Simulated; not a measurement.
# Sr2Mg2F8, r2SCAN: a self-consistent calculation at fixed positions

Program: an electronic-structure code (development build), plane waves with its own PAW datasets. The cell matches entry 7218677 of the Crystallography Open Database, at 0.995 times its volume per atom.

## Input

Lengths are in Å, energies in eV and positions fractional. Keys for the starting density, mixing and convergence are left out.

```yaml
crystal:
  lattice:
    - [3.929959, 0.0, 0.0]
    - [1.964979, -7.231045, 0.0]
    - [0.0, 0.0, -5.627917]
  atoms:
    - { symbol: Sr, position: [0.34183, 0.31634, 0.95382] }
    - { symbol: Sr, position: [0.65817, 0.68366, 0.45382] }
    - { symbol: Mg, position: [0.9165, 0.167, 0.4052] }
    - { symbol: Mg, position: [0.0835, 0.833, 0.9052] }
    - { symbol: F, position: [0.8398, 0.3204, 0.687] }
    - { symbol: F, position: [0.1602, 0.6796, 0.187] }
    - { symbol: F, position: [0.0327, 0.9346, 0.5709] }
    - { symbol: F, position: [0.9673, 0.0654, 0.0709] }
    - { symbol: F, position: [0.7999, 0.4002, 0.2131] }
    - { symbol: F, position: [0.2001, 0.5998, 0.7131] }
    - { symbol: F, position: [0.4157, 0.1686, 0.387] }
    - { symbol: F, position: [0.5843, 0.8314, 0.887] }
kpoints:
  mp_grid: { grid: [5, 3, 3], shift: [0.0, 0.0, 0.5] }
magnetization:
  spin_polarized: false
scf:
  occupations: { method: gaussian, width: 0.1403 }
  lower_state_search: "off"
hamiltonian:
  pseudopotentials: { kind: paw }
  xc: r2scan
basis:
  ecutwfc: 500
```

## Result

- Free energy: -17466.1173 eV per cell, -1455.5098 eV per atom (its zero depends on the PAW datasets)
- Energy extrapolated to zero smearing: -17466.1173 eV per cell
- Valence electrons: 96
- k-points at the start of the run: 16
- Spin: not polarised

Electrons near each atom are the smooth valence density's integral over a sphere (radii in Å: Sr 1.40, Mg 1.40, F 0.96). The spheres may overlap, only waves up to 11 Å⁻¹ are summed, and the values aren't ionic charges.

| Atom | Electrons |
|---|---|
| Sr 1 | 8.00 |
| Sr 2 | 8.00 |
| Mg 3 | 10.09 |
| Mg 4 | 10.09 |
| F 5 | 6.78 |
| F 6 | 6.78 |
| F 7 | 6.79 |
| F 8 | 6.79 |
| F 9 | 6.79 |
| F 10 | 6.79 |
| F 11 | 6.79 |
| F 12 | 6.79 |

Long-wave Fourier components of the smooth valence density, as its integral over the cell times exp(-iG·r), in electrons:

| h k l | d, Å | Re | Im |
|---|---|---|---|
| 0 1 0 | 7.231 | 4.57 | 0.00 |
| 0 1 1 | 4.441 | -10.6 | 6.72 |
| 0 1 -1 | 4.441 | 10.6 | 6.72 |
| 1 0 0 | 3.792 | 18.8 | 0.00 |
| 1 1 0 | 3.792 | 18.8 | 0.00 |
| 0 2 0 | 3.615 | -17.2 | 0.00 |
| 1 0 1 | 3.145 | 5.30 | -8.62 |
| 1 0 -1 | 3.145 | -5.30 | -8.62 |
| 1 1 1 | 3.145 | -5.30 | 8.62 |
| 1 1 -1 | 3.145 | 5.30 | 8.62 |
| 1 2 0 | 3.046 | -1.55 | 0.00 |
| 1 -1 0 | 3.046 | -1.55 | 0.00 |
| 0 2 1 | 3.042 | -16.4 | 15.9 |
| 0 2 -1 | 3.042 | 16.4 | 15.9 |

This state isn't known to be the ground state.
